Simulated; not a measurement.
# VRb2F6, PBE +U: a self-consistent calculation at fixed positions

Program: an electronic-structure code (development build), plane waves with its own PAW datasets. The cell is a known structure type with other elements put in, at an estimated volume. It was generated, and needn't be a real material.

## Input

Lengths are in Å, energies in eV and positions fractional. Keys for the starting density, mixing and convergence are left out.

```yaml
crystal:
  lattice:
    - [0.0, 4.23323383, 4.23323383]
    - [4.23323383, 0.0, 4.23323383]
    - [4.23323383, 4.23323383, 0.0]
  atoms:
    - { symbol: V, position: [0.0, 0.0, 0.0] }
    - { symbol: Rb, position: [0.25, 0.25, 0.25] }
    - { symbol: Rb, position: [0.75, 0.75, 0.75] }
    - { symbol: F, position: [0.76, 0.24, 0.24] }
    - { symbol: F, position: [0.24, 0.76, 0.24] }
    - { symbol: F, position: [0.24, 0.76, 0.76] }
    - { symbol: F, position: [0.76, 0.24, 0.76] }
    - { symbol: F, position: [0.24, 0.24, 0.76] }
    - { symbol: F, position: [0.76, 0.76, 0.24] }
kpoints:
  mp_grid: { grid: [4, 4, 4], shift: [0.0, 0.0, 0.0] }
magnetization:
  spin_polarized: true
scf:
  occupations: { method: fermi_dirac }
hamiltonian:
  pseudopotentials: { kind: paw }
  xc: pbe
  hubbard:
    projectors: all-electron-ortho-atomic
    sites: [{ species: V, l: d, u_eff: 3.38 }]
    double_counting: amf
basis:
  ecutwfc: 420
```

## Result

- Free energy: -14306.3000 eV per cell, -1589.5889 eV per atom (its zero depends on the PAW datasets)
- Energy extrapolated to zero smearing: -14306.2999 eV per cell
- Valence electrons: 73
- k-points at the start of the run: 36 (the crystal's symmetry wasn't imposed)
- Spin: collinear
- Total spin moment of the cell: about 1.0 μB

Electrons near each atom are the smooth valence density's integral over a sphere (radii in Å: V 1.40, Rb 1.40, F 0.96). The spheres may overlap, only waves up to 11 Å⁻¹ are summed, and the values aren't ionic charges. The spin moments are the program's own, from other spheres that don't overlap.

| Atom | Electrons | Spin moment, μB |
|---|---|---|
| V 1 | 12.18 | 0.71 |
| Rb 2 | 7.46 | 0.00 |
| Rb 3 | 7.46 | 0.00 |
| F 4 | 6.63 | 0.02 |
| F 5 | 6.64 | 0.04 |
| F 6 | 6.63 | 0.02 |
| F 7 | 6.64 | 0.04 |
| F 8 | 6.63 | 0.02 |
| F 9 | 6.63 | 0.02 |

Eigenvalues of the Hubbard occupation matrices (spin up; spin down):

- V 1 3d: 0.16 0.17 0.29 0.30 0.99; 0.12 0.18 0.19 0.30 0.31

Long-wave Fourier components of the smooth valence density, as its integral over the cell times exp(-iG·r), in electrons:

| h k l | d, Å | Re | Im |
|---|---|---|---|
| 0 0 1 | 4.888 | 12.7 | 0.00 |
| 0 1 0 | 4.888 | 12.7 | 0.00 |
| 1 0 0 | 4.888 | 12.7 | 0.00 |
| 1 1 1 | 4.888 | 12.7 | 0.00 |
| 0 1 1 | 4.233 | 10.7 | 0.00 |
| 1 0 1 | 4.233 | 10.6 | 0.00 |
| 1 1 0 | 4.233 | 10.7 | 0.00 |
| 0 1 -1 | 2.993 | 5.61 | 0.00 |
| 1 0 -1 | 2.993 | 5.57 | 0.00 |
| 1 1 2 | 2.993 | 5.61 | 0.00 |
| 1 2 1 | 2.993 | 5.74 | 0.00 |
| 1 -1 0 | 2.993 | 5.61 | 0.00 |
| 2 1 1 | 2.993 | 5.61 | 0.00 |
| 0 1 2 | 2.553 | 6.50 | 0.00 |

This state isn't known to be the ground state.
